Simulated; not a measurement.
# RbZn4As3Sb, BLYP: a self-consistent calculation at fixed positions

Program: an electronic-structure code (development build), plane waves with its own PAW datasets. The cell is a crystal's, with a point defect. It was generated, and needn't be a real material.

## Input

Lengths are in Å, energies in eV and positions fractional. Keys for the starting density, mixing and convergence are left out.

```yaml
crystal:
  lattice:
    - [4.430952, 0.010046, -0.005132]
    - [0.010046, 4.428724, 0.017903]
    - [-0.012741, 0.044442, 10.956011]
  atoms:
    - { symbol: Rb, position: [0.991196, 0.945547, 0.495645] }
    - { symbol: Zn, position: [0.004679, 0.528654, 0.152394] }
    - { symbol: Zn, position: [0.51455, 0.961355, 0.160326] }
    - { symbol: Zn, position: [0.969777, 0.475991, 0.843653] }
    - { symbol: Zn, position: [0.499018, 0.015811, 0.84196] }
    - { symbol: As, position: [0.511382, 0.502808, 0.289774] }
    - { symbol: As, position: [0.496966, 0.532735, 0.717604] }
    - { symbol: As, position: [0.974083, 0.981919, 0.000727] }
    - { symbol: Sb, position: [0.522834, 0.661119, 0.994635] }
kpoints:
  mp_grid: { grid: [4, 4, 2], shift: [0.5, 0.0, 0.5] }
magnetization:
  spin_polarized: false
scf:
  occupations: { method: fermi_dirac }
  lower_state_search: "off"
hamiltonian:
  pseudopotentials: { kind: paw }
  xc: blyp
basis:
  ecutwfc: 420
```

## Result

- Free energy: -37691.4478 eV per cell, -4187.9386 eV per atom (its zero depends on the PAW datasets)
- Energy extrapolated to zero smearing: -37691.3714 eV per cell
- Valence electrons: 117
- k-points at the start of the run: 16
- Spin: not polarised

Electrons near each atom are the smooth valence density's integral over a sphere (radii in Å: Rb 1.40, Zn 1.40, As 1.40, Sb 1.40). The spheres may overlap, only waves up to 11 Å⁻¹ are summed, and the values aren't ionic charges.

| Atom | Electrons |
|---|---|
| Rb 1 | 7.44 |
| Zn 2 | 11.20 |
| Zn 3 | 11.53 |
| Zn 4 | 11.24 |
| Zn 5 | 11.51 |
| As 6 | 14.00 |
| As 7 | 14.04 |
| As 8 | 14.27 |
| Sb 9 | 13.61 |

Long-wave Fourier components of the smooth valence density, as its integral over the cell times exp(-iG·r), in electrons:

| h k l | d, Å | Re | Im |
|---|---|---|---|
| 0 0 1 | 10.956 | 39.5 | 0.40 |
| 0 0 2 | 5.478 | -7.79 | 2.12 |
| 1 0 0 | 4.431 | -18.1 | 7.03 |
| 0 1 0 | 4.429 | -12.7 | 17.5 |
| 0 1 1 | 4.117 | 8.52 | 8.84 |
| 1 0 -1 | 4.111 | 0.96 | 4.99 |
| 1 0 1 | 4.104 | 1.09 | 3.61 |
| 0 1 -1 | 4.094 | 2.59 | 9.44 |
| 0 0 3 | 3.652 | -5.75 | -0.81 |
| 0 1 2 | 3.458 | 34.6 | 7.64 |
| 1 0 -2 | 3.449 | 28.2 | 3.91 |
| 1 0 2 | 3.441 | 25.0 | 0.23 |
| 0 1 -2 | 3.430 | 23.0 | 9.14 |
| 1 1 0 | 3.139 | 4.63 | -8.38 |

This state isn't known to be the ground state.
